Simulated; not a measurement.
# Mn4As4H2, LDA: a self-consistent calculation at fixed positions

Program: an electronic-structure code (development build), plane waves with its own PAW datasets. The cell is disordered. It was generated, and needn't be a real material.

## Input

Lengths are in Å, energies in eV and positions fractional. Keys for the starting density, mixing and convergence are left out.

```yaml
crystal:
  lattice:
    - [5.082727, -1.132164, 0.550179]
    - [-0.16573, 6.072127, 0.567673]
    - [-0.203358, -1.240918, 5.655122]
  atoms:
    - { symbol: Mn, position: [0.65369, 0.391674, 0.616397] }
    - { symbol: Mn, position: [0.452054, 0.298007, 0.089532] }
    - { symbol: Mn, position: [0.348618, 0.687612, 0.467038] }
    - { symbol: Mn, position: [0.057846, 0.187293, 0.75714] }
    - { symbol: As, position: [0.85041, 0.950644, 0.348925] }
    - { symbol: As, position: [0.597602, 0.896869, 0.913008] }
    - { symbol: As, position: [0.017026, 0.708208, 0.880677] }
    - { symbol: As, position: [0.967944, 0.414187, 0.197019] }
    - { symbol: H, position: [0.666463, 0.651306, 0.09297] }
    - { symbol: H, position: [0.28939, 0.274846, 0.440711] }
kpoints:
  mp_grid: { grid: [4, 3, 3], shift: [0.5, 0.5, 0.5] }
magnetization:
  spin_polarized: false
scf:
  occupations: { method: fermi_dirac }
  lower_state_search: "off"
hamiltonian:
  pseudopotentials: { kind: paw }
  xc: lda
basis:
  ecutwfc: 420
```

## Result

- Free energy: -34477.5512 eV per cell, -3447.7551 eV per atom (its zero depends on the PAW datasets)
- Energy extrapolated to zero smearing: -34477.1768 eV per cell
- Valence electrons: 122
- k-points at the start of the run: 18
- Spin: not polarised

Electrons near each atom are the smooth valence density's integral over a sphere (radii in Å: Mn 1.40, As 1.40, H 0.66). The spheres may overlap, only waves up to 11 Å⁻¹ are summed, and the values aren't ionic charges.

| Atom | Electrons |
|---|---|
| Mn 1 | 13.95 |
| Mn 2 | 14.04 |
| Mn 3 | 13.92 |
| Mn 4 | 14.01 |
| As 5 | 13.69 |
| As 6 | 13.78 |
| As 7 | 13.85 |
| As 8 | 13.88 |
| H 9 | 0.53 |
| H 10 | 0.53 |

Long-wave Fourier components of the smooth valence density, as its integral over the cell times exp(-iG·r), in electrons:

| h k l | d, Å | Re | Im |
|---|---|---|---|
| 0 1 0 | 5.906 | -6.69 | -3.44 |
| 0 0 1 | 5.727 | 6.30 | 4.31 |
| 1 0 0 | 5.073 | 6.43 | 10.4 |
| 1 -1 0 | 4.353 | -0.05 | 8.18 |
| 0 1 -1 | 4.329 | 6.31 | -8.91 |
| 1 0 1 | 3.979 | 3.72 | 1.24 |
| 0 1 1 | 3.924 | 2.51 | 0.72 |
| 1 -1 1 | 3.745 | 4.47 | -7.38 |
| 1 0 -1 | 3.639 | 1.49 | -0.69 |
| 1 1 0 | 3.486 | 3.96 | 7.38 |
| 1 -1 -1 | 3.240 | -8.20 | -11.7 |
| 1 1 1 | 2.983 | -18.8 | 14.6 |
| 1 1 -1 | 2.973 | -42.4 | 7.81 |
| 0 2 0 | 2.953 | -14.7 | 19.9 |

This state isn't known to be the ground state.
